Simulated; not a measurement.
# AsSiO4, r2SCAN +U: a self-consistent calculation at fixed positions

Program: an electronic-structure code (development build), plane waves with its own PAW datasets. The cell is a known structure type with other elements put in, at an estimated volume. It was generated, and needn't be a real material.

## Input

Lengths are in Å, energies in eV and positions fractional. Keys for the starting density, mixing and convergence are left out.

```yaml
crystal:
  lattice:
    - [0.0, 4.708361, 0.0]
    - [4.708361, 0.0, 0.0]
    - [2.354181, 2.354181, -3.588832]
  atoms:
    - { symbol: As, position: [0.0, 0.0, 0.0] }
    - { symbol: Si, position: [0.75, 0.25, 0.5] }
    - { symbol: O, position: [0.4, 0.3, 0.72] }
    - { symbol: O, position: [0.7, 0.12, 0.28] }
    - { symbol: O, position: [0.88, 0.98, 0.72] }
    - { symbol: O, position: [0.02, 0.6, 0.28] }
kpoints:
  mp_grid: { grid: [5, 5, 5], shift: [0.0, 0.0, 0.0] }
magnetization:
  spin_polarized: false
scf:
  occupations: { method: fermi_dirac, width: 0.0954 }
  lower_state_search: "off"
hamiltonian:
  pseudopotentials: { kind: paw }
  xc: r2scan
  hubbard:
    projectors: all-electron-ortho-atomic
    sites:
      - { species: As, l: p, u_eff: 7.22 }
      - { species: O, l: p, u_eff: 3.79 }
basis:
  ecutwfc: 500
```

## Result

- Free energy: -7767.3226 eV per cell, -1294.5538 eV per atom (its zero depends on the PAW datasets)
- Energy extrapolated to zero smearing: -7767.2754 eV per cell
- Valence electrons: 43
- k-points at the start of the run: 21
- Spin: not polarised

Electrons near each atom are the smooth valence density's integral over a sphere (radii in Å: As 1.40, Si 1.40, O 0.95). The spheres may overlap, only waves up to 11 Å⁻¹ are summed, and the values aren't ionic charges.

| Atom | Electrons |
|---|---|
| As 1 | 15.87 |
| Si 2 | 8.29 |
| O 3 | 6.04 |
| O 4 | 6.04 |
| O 5 | 6.04 |
| O 6 | 6.04 |

Eigenvalues of the Hubbard occupation matrices (for one spin):

- As 1 4p: 0.26 0.26 0.26
- O 3 2p: 0.77 0.90 0.92
- O 4 2p: 0.77 0.90 0.92
- O 5 2p: 0.77 0.90 0.92
- O 6 2p: 0.77 0.90 0.92

Long-wave Fourier components of the smooth valence density, as its integral over the cell times exp(-iG·r), in electrons:

| h k l | d, Å | Re | Im |
|---|---|---|---|
| 0 1 0 | 3.937 | 14.2 | -6.34 |
| 0 1 1 | 3.937 | 14.2 | 6.34 |
| 1 0 0 | 3.937 | 14.2 | 6.34 |
| 1 0 1 | 3.937 | 14.2 | -6.34 |
| 0 0 1 | 3.589 | 5.58 | 0.00 |
| 1 -1 0 | 3.329 | 8.55 | 0.00 |
| 1 1 1 | 3.329 | 8.55 | 0.00 |
| 1 1 2 | 2.441 | 9.05 | -13.1 |
| 1 -1 1 | 2.441 | 9.05 | 13.1 |
| 1 -1 -1 | 2.441 | 9.05 | -13.1 |
| 1 1 0 | 2.441 | 9.05 | 13.1 |
| 0 2 1 | 2.354 | -1.98 | 0.00 |
| 2 0 1 | 2.354 | -1.98 | 0.00 |
| 0 1 2 | 2.133 | 4.79 | 1.81 |

This state isn't known to be the ground state.
